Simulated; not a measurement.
# Ge2Lu2Au2, a composed functional: a self-consistent calculation at fixed positions

Program: an electronic-structure code (development build), plane waves with its own PAW datasets. The cell is strained, with displaced atoms. It was generated, and needn't be a real material.

## Input

Lengths are in Å, energies in eV and positions fractional. Keys for the starting density, mixing and convergence are left out.

```yaml
crystal:
  lattice:
    - [4.386854, -0.000341, -0.002039]
    - [-2.193723, 3.796902, 0.001272]
    - [-0.003314, 0.000474, 7.119424]
  atoms:
    - { symbol: Ge, position: [0.253355, 0.687647, 0.288623] }
    - { symbol: Ge, position: [0.733519, 0.341164, 0.785287] }
    - { symbol: Lu, position: [0.01694, 0.055799, 0.026292] }
    - { symbol: Lu, position: [0.01678, 0.003789, 0.5011] }
    - { symbol: Au, position: [0.346063, 0.710457, 0.733757] }
    - { symbol: Au, position: [0.653001, 0.390538, 0.243758] }
kpoints:
  mp_grid: { grid: [5, 5, 3], shift: [0.0, 0.0, 0.0] }
magnetization:
  spin_polarized: false
scf:
  occupations: { method: fermi_dirac }
  lower_state_search: "off"
hamiltonian:
  pseudopotentials: { kind: paw }
  xc: { exchange: { rpw86: 0.3, slater: 0.7 }, correlation: vwn5 }
basis:
  ecutwfc: 420
```

## Result

- Free energy: -63751.8335 eV per cell, -10625.3056 eV per atom (its zero depends on the PAW datasets)
- Energy extrapolated to zero smearing: -63751.8094 eV per cell
- Valence electrons: 116
- k-points at the start of the run: 38
- Spin: not polarised

Electrons near each atom are the smooth valence density's integral over a sphere (radii in Å: Ge 1.40, Lu 1.40, Au 1.40). The spheres may overlap, only waves up to 11 Å⁻¹ are summed, and the values aren't ionic charges.

| Atom | Electrons |
|---|---|
| Ge 1 | 13.42 |
| Ge 2 | 13.30 |
| Lu 3 | 22.92 |
| Lu 4 | 22.99 |
| Au 5 | 18.09 |
| Au 6 | 18.14 |

Long-wave Fourier components of the smooth valence density, as the integral over the cell of the density times exp(-iG·r), in electrons:

| h k l | d, Å | Re | Im |
|---|---|---|---|
| 0 0 1 | 7.119 | -1.67 | -3.62 |
| 1 -1 0 | 3.799 | 9.19 | -2.80 |
| 1 0 0 | 3.798 | 21.2 | -4.22 |
| 0 1 0 | 3.797 | 13.2 | -1.50 |
| 0 0 2 | 3.560 | -8.75 | -0.57 |
| 1 -1 -1 | 3.353 | 12.0 | 10.8 |
| 1 0 -1 | 3.352 | -0.61 | 9.91 |
| 1 -1 1 | 3.350 | -10.7 | -6.90 |
| 0 1 1 | 3.350 | -5.50 | -9.19 |
| 1 0 1 | 3.350 | 0.62 | 2.69 |
| 0 1 -1 | 3.350 | 2.07 | -14.0 |
| 1 -1 -2 | 2.599 | 47.9 | 17.3 |
| 1 0 -2 | 2.598 | 43.9 | 0.69 |
| 0 1 2 | 2.597 | 46.1 | -16.7 |

This state isn't known to be the ground state.
